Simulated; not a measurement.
# Co4Pd2O8, PBE: a self-consistent calculation at fixed positions

Program: an electronic-structure code (development build), plane waves with its own PAW datasets. The cell is a known structure type with other elements put in, at an estimated volume. It was generated, and needn't be a real material.

## Input

Lengths are in Å, energies in eV and positions fractional. Keys for the starting density, mixing and convergence are left out.

```yaml
crystal:
  lattice:
    - [0.0, 4.174696, 4.174696]
    - [4.174696, 0.0, 4.174696]
    - [4.174696, 4.174696, 0.0]
  atoms:
    - { symbol: Co, position: [0.5, 0.5, 0.5] }
    - { symbol: Co, position: [0.0, 0.5, 0.5] }
    - { symbol: Co, position: [0.5, 0.5, 0.0] }
    - { symbol: Co, position: [0.5, 0.0, 0.5] }
    - { symbol: Pd, position: [0.875, 0.875, 0.875] }
    - { symbol: Pd, position: [0.125, 0.125, 0.125] }
    - { symbol: O, position: [0.25, 0.25, 0.25] }
    - { symbol: O, position: [0.25, 0.75, 0.75] }
    - { symbol: O, position: [0.25, 0.25, 0.75] }
    - { symbol: O, position: [0.75, 0.25, 0.75] }
    - { symbol: O, position: [0.75, 0.25, 0.25] }
    - { symbol: O, position: [0.75, 0.75, 0.75] }
    - { symbol: O, position: [0.25, 0.75, 0.25] }
    - { symbol: O, position: [0.75, 0.75, 0.25] }
kpoints:
  mp_grid: { grid: [4, 4, 4], shift: [0.0, 0.0, 0.0] }
magnetization:
  spin_polarized: false
scf:
  occupations: { method: fermi_dirac }
  lower_state_search: "off"
hamiltonian:
  pseudopotentials: { kind: paw }
  xc: pbe
basis:
  ecutwfc: 420
```

## Result

- Free energy: -38972.9334 eV per cell, -2783.7810 eV per atom (its zero depends on the PAW datasets)
- Energy extrapolated to zero smearing: -38972.7162 eV per cell
- Valence electrons: 152
- k-points at the start of the run: 8
- Spin: not polarised

Electrons near each atom are the smooth valence density's integral over a sphere (radii in Å: Co 1.39, Pd 1.40, O 0.95). The spheres may overlap, only waves up to 11 Å⁻¹ are summed, and the values aren't ionic charges.

| Atom | Electrons |
|---|---|
| Co 1 | 16.72 |
| Co 2 | 16.72 |
| Co 3 | 16.72 |
| Co 4 | 16.72 |
| Pd 5 | 18.68 |
| Pd 6 | 18.68 |
| O 7 | 5.69 |
| O 8 | 5.69 |
| O 9 | 5.69 |
| O 10 | 5.69 |
| O 11 | 5.69 |
| O 12 | 5.69 |
| O 13 | 5.69 |
| O 14 | 5.69 |

Long-wave Fourier components of the smooth valence density, as its integral over the cell times exp(-iG·r), in electrons:

| h k l | d, Å | Re | Im |
|---|---|---|---|
| 0 0 1 | 4.821 | -8.72 | 0.00 |
| 0 1 0 | 4.821 | -8.72 | 0.00 |
| 1 0 0 | 4.821 | -8.72 | 0.00 |
| 1 1 1 | 4.821 | 8.72 | 0.00 |
| 1 2 1 | 2.952 | -22.6 | 0.00 |
| 2 1 1 | 2.952 | -22.6 | 0.00 |
| 0 1 -1 | 2.952 | 22.6 | 0.00 |
| 1 0 -1 | 2.952 | 22.6 | 0.00 |
| 1 1 2 | 2.952 | -22.6 | 0.00 |
| 1 -1 0 | 2.952 | 22.6 | 0.00 |
| 0 1 2 | 2.517 | -36.6 | 0.00 |
| 0 2 1 | 2.517 | -36.6 | 0.00 |
| 1 0 2 | 2.517 | -36.6 | 0.00 |
| 1 1 -1 | 2.517 | 36.6 | 0.00 |

This state isn't known to be the ground state.
